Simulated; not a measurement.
# AgIn2F12, a composed functional: a self-consistent calculation at fixed positions

Program: an electronic-structure code (development build), plane waves with its own PAW datasets. The cell is a known structure type with other elements put in, at an estimated volume. It was generated, and needn't be a real material.

## Input

Lengths are in Å, energies in eV and positions fractional. Keys for the starting density, mixing and convergence are left out.

```yaml
crystal:
  lattice:
    - [5.130183, 0.0, 0.0]
    - [2.244308, 4.877229, 0.0]
    - [0.147453, 2.263409, 8.317614]
  atoms:
    - { symbol: Ag, position: [0.5, 0.5, 0.5] }
    - { symbol: In, position: [0.73221, 0.01298, 0.234] }
    - { symbol: In, position: [0.26779, 0.98702, 0.766] }
    - { symbol: F, position: [0.3479, 0.2279, 0.2258] }
    - { symbol: F, position: [0.6521, 0.7721, 0.7742] }
    - { symbol: F, position: [0.7739, 0.2253, 0.3719] }
    - { symbol: F, position: [0.2261, 0.7747, 0.6281] }
    - { symbol: F, position: [0.6906, 0.773, 0.1338] }
    - { symbol: F, position: [0.3094, 0.227, 0.8662] }
    - { symbol: F, position: [0.7935, 0.2401, 0.0606] }
    - { symbol: F, position: [0.2065, 0.7599, 0.9394] }
    - { symbol: F, position: [0.6922, 0.7728, 0.431] }
    - { symbol: F, position: [0.3078, 0.2272, 0.569] }
    - { symbol: F, position: [0.1209, 0.792, 0.2899] }
    - { symbol: F, position: [0.8791, 0.208, 0.7101] }
kpoints:
  mp_grid: { grid: [4, 4, 2], shift: [0.0, 0.5, 0.0] }
magnetization:
  spin_polarized: false
scf:
  occupations: { method: methfessel_paxton, width: 0.1608 }
  lower_state_search: "off"
hamiltonian:
  pseudopotentials: { kind: paw }
  xc:
    exchange: { pbe: { weight: 1.0, kappa: 1.187, mu: 0.2509 } }
    correlation: { pbe: { weight: 1.0, beta: 0.0726 } }
basis:
  ecutwfc: 420
```

## Result

- Free energy: -28605.2721 eV per cell, -1907.0181 eV per atom (its zero depends on the PAW datasets)
- Energy extrapolated to zero smearing: -28605.2710 eV per cell
- Valence electrons: 129
- k-points at the start of the run: 16
- Spin: not polarised

Electrons near each atom are the smooth valence density's integral over a sphere (radii in Å: Ag 1.40, In 1.40, F 0.96). The spheres may overlap, only waves up to 11 Å⁻¹ are summed, and the values aren't ionic charges.

| Atom | Electrons |
|---|---|
| Ag 1 | 17.87 |
| In 2 | 13.51 |
| In 3 | 13.51 |
| F 4 | 6.69 |
| F 5 | 6.69 |
| F 6 | 6.72 |
| F 7 | 6.72 |
| F 8 | 6.70 |
| F 9 | 6.70 |
| F 10 | 6.69 |
| F 11 | 6.69 |
| F 12 | 6.72 |
| F 13 | 6.72 |
| F 14 | 6.71 |
| F 15 | 6.71 |

Long-wave Fourier components of the smooth valence density, as its integral over the cell times exp(-iG·r), in electrons:

| h k l | d, Å | Re | Im |
|---|---|---|---|
| 0 0 1 | 8.318 | -16.5 | 0.00 |
| 0 1 0 | 4.706 | 15.5 | 0.00 |
| 0 1 1 | 4.653 | 14.5 | 0.00 |
| 1 0 0 | 4.638 | -19.5 | 0.00 |
| 1 1 0 | 4.364 | 14.3 | 0.00 |
| 1 0 -1 | 4.230 | -12.6 | 0.00 |
| 0 0 2 | 4.159 | -10.8 | 0.00 |
| 1 1 1 | 4.131 | 12.4 | 0.00 |
| 1 0 1 | 3.893 | 39.4 | 0.00 |
| 0 1 -1 | 3.701 | 15.3 | 0.00 |
| 1 1 -1 | 3.643 | -37.0 | 0.00 |
| 0 1 2 | 3.624 | -36.4 | 0.00 |
| 1 1 2 | 3.269 | 15.9 | 0.00 |
| 1 0 -2 | 3.258 | -15.1 | 0.00 |

This state isn't known to be the ground state.
